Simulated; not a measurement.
# O6Ti2Ni2, r2SCAN: a self-consistent calculation at fixed positions

Program: an electronic-structure code (development build), plane waves with its own PAW datasets. The cell is a known structure type with other elements put in, at an estimated volume. It was generated, and needn't be a real material.

## Input

Lengths are in Å, energies in eV and positions fractional. Keys for the starting density, mixing and convergence are left out.

```yaml
crystal:
  lattice:
    - [2.327429, -4.470953, 0.0]
    - [0.0, 2.841267, -4.16336]
    - [5.458027, 0.0, 0.0]
  atoms:
    - { symbol: O, position: [0.823, 0.779, 0.735] }
    - { symbol: O, position: [0.486, 0.044, 0.735] }
    - { symbol: O, position: [0.221, 0.442, 0.735] }
    - { symbol: O, position: [0.177, 0.221, 0.265] }
    - { symbol: O, position: [0.514, 0.956, 0.265] }
    - { symbol: O, position: [0.779, 0.558, 0.265] }
    - { symbol: Ti, position: [0.707, 0.8535, 0.4395] }
    - { symbol: Ti, position: [0.293, 0.1465, 0.5605] }
    - { symbol: Ni, position: [0.2902, 0.6451, 0.0647] }
    - { symbol: Ni, position: [0.7098, 0.3549, 0.9353] }
kpoints:
  mp_grid: { grid: [5, 4, 4], shift: [0.5, 0.0, 0.5] }
magnetization:
  spin_polarized: false
scf:
  occupations: { method: fermi_dirac }
  lower_state_search: "off"
hamiltonian:
  pseudopotentials: { kind: paw }
  xc: r2scan
basis:
  ecutwfc: 500
```

## Result

- Free energy: -20116.8350 eV per cell, -2011.6835 eV per atom (its zero depends on the PAW datasets)
- Energy extrapolated to zero smearing: -20116.6531 eV per cell
- Valence electrons: 96
- k-points at the start of the run: 40
- Spin: not polarised

Electrons near each atom are the smooth valence density's integral over a sphere (radii in Å: O 0.95, Ti 1.40, Ni 1.38). The spheres may overlap, only waves up to 11 Å⁻¹ are summed, and the values aren't ionic charges.

| Atom | Electrons |
|---|---|
| O 1 | 5.77 |
| O 2 | 5.77 |
| O 3 | 5.77 |
| O 4 | 5.77 |
| O 5 | 5.77 |
| O 6 | 5.77 |
| Ti 7 | 12.17 |
| Ti 8 | 12.17 |
| Ni 9 | 17.49 |
| Ni 10 | 17.49 |

Long-wave Fourier components of the smooth valence density, as its integral over the cell times exp(-iG·r), in electrons:

| h k l | d, Å | Re | Im |
|---|---|---|---|
| 0 0 1 | 4.617 | 8.49 | 0.00 |
| 0 1 0 | 4.163 | -5.79 | 0.00 |
| 1 0 1 | 4.163 | -5.79 | 0.00 |
| 1 -1 0 | 4.163 | -5.79 | 0.00 |
| 0 1 1 | 3.693 | -15.4 | 0.00 |
| 1 0 0 | 3.693 | -15.4 | 0.00 |
| 1 -1 1 | 3.693 | -15.4 | 0.00 |
| 0 1 -1 | 2.713 | -31.0 | 0.00 |
| 1 0 2 | 2.713 | -31.0 | 0.00 |
| 1 -1 -1 | 2.713 | -31.0 | 0.00 |
| 1 -2 0 | 2.520 | 25.8 | 0.00 |
| 2 -1 1 | 2.520 | 25.8 | 0.00 |
| 1 1 1 | 2.520 | 25.8 | 0.00 |
| 0 1 2 | 2.339 | 1.32 | 0.00 |

This state isn't known to be the ground state.
